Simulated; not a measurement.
# SeLi2, r2SCAN: a self-consistent calculation at fixed positions

Program: an electronic-structure code (development build), plane waves with its own PAW datasets. The cell matches entry 1011373 of the Crystallography Open Database, at 0.983 times its volume per atom.

## Input

Lengths are in Å, energies in eV and positions fractional. Keys for the starting density, mixing and convergence are left out.

```yaml
crystal:
  lattice:
    - [0.0, 2.985656, 2.985656]
    - [2.985656, 0.0, 2.985656]
    - [2.985656, 2.985656, 0.0]
  atoms:
    - { symbol: Se, position: [0.0, 0.0, 0.0] }
    - { symbol: Li, position: [0.25, 0.25, 0.25] }
    - { symbol: Li, position: [0.75, 0.75, 0.75] }
kpoints:
  mp_grid: { grid: [5, 5, 5], shift: [0.0, 0.0, 0.0] }
magnetization:
  spin_polarized: false
scf:
  occupations: { method: fermi_dirac, width: 0.0456 }
  lower_state_search: "off"
hamiltonian:
  pseudopotentials: { kind: paw }
  xc: r2scan
basis:
  ecutwfc: 500
```

## Result

- Free energy: -5892.6804 eV per cell, -1964.2268 eV per atom (its zero depends on the PAW datasets)
- Energy extrapolated to zero smearing: -5892.6804 eV per cell
- Valence electrons: 22
- k-points at the start of the run: 10
- Spin: not polarised

Electrons near each atom are the smooth valence density's integral over a sphere (radii in Å: Se 1.40, Li 1.40). The spheres may overlap, only waves up to 11 Å⁻¹ are summed, and the values aren't ionic charges.

| Atom | Electrons |
|---|---|
| Se 1 | 15.24 |
| Li 2 | 2.81 |
| Li 3 | 2.81 |

Long-wave Fourier components of the smooth valence density, as its integral over the cell times exp(-iG·r), in electrons:

| h k l | d, Å | Re | Im |
|---|---|---|---|
| 0 0 1 | 3.447 | 12.0 | 0.00 |
| 0 1 0 | 3.447 | 12.0 | 0.00 |
| 1 0 0 | 3.447 | 12.0 | 0.00 |
| 1 1 1 | 3.447 | 12.0 | 0.00 |
| 0 1 1 | 2.986 | 7.25 | 0.00 |
| 1 0 1 | 2.986 | 7.25 | 0.00 |
| 1 1 0 | 2.986 | 7.25 | 0.00 |
| 0 1 -1 | 2.111 | 11.2 | 0.00 |
| 1 0 -1 | 2.111 | 11.2 | 0.00 |
| 1 1 2 | 2.111 | 11.2 | 0.00 |
| 1 2 1 | 2.111 | 11.2 | 0.00 |
| 1 -1 0 | 2.111 | 11.2 | 0.00 |
| 2 1 1 | 2.111 | 11.2 | 0.00 |
| 0 1 2 | 1.800 | 6.87 | 0.00 |

This state isn't known to be the ground state.
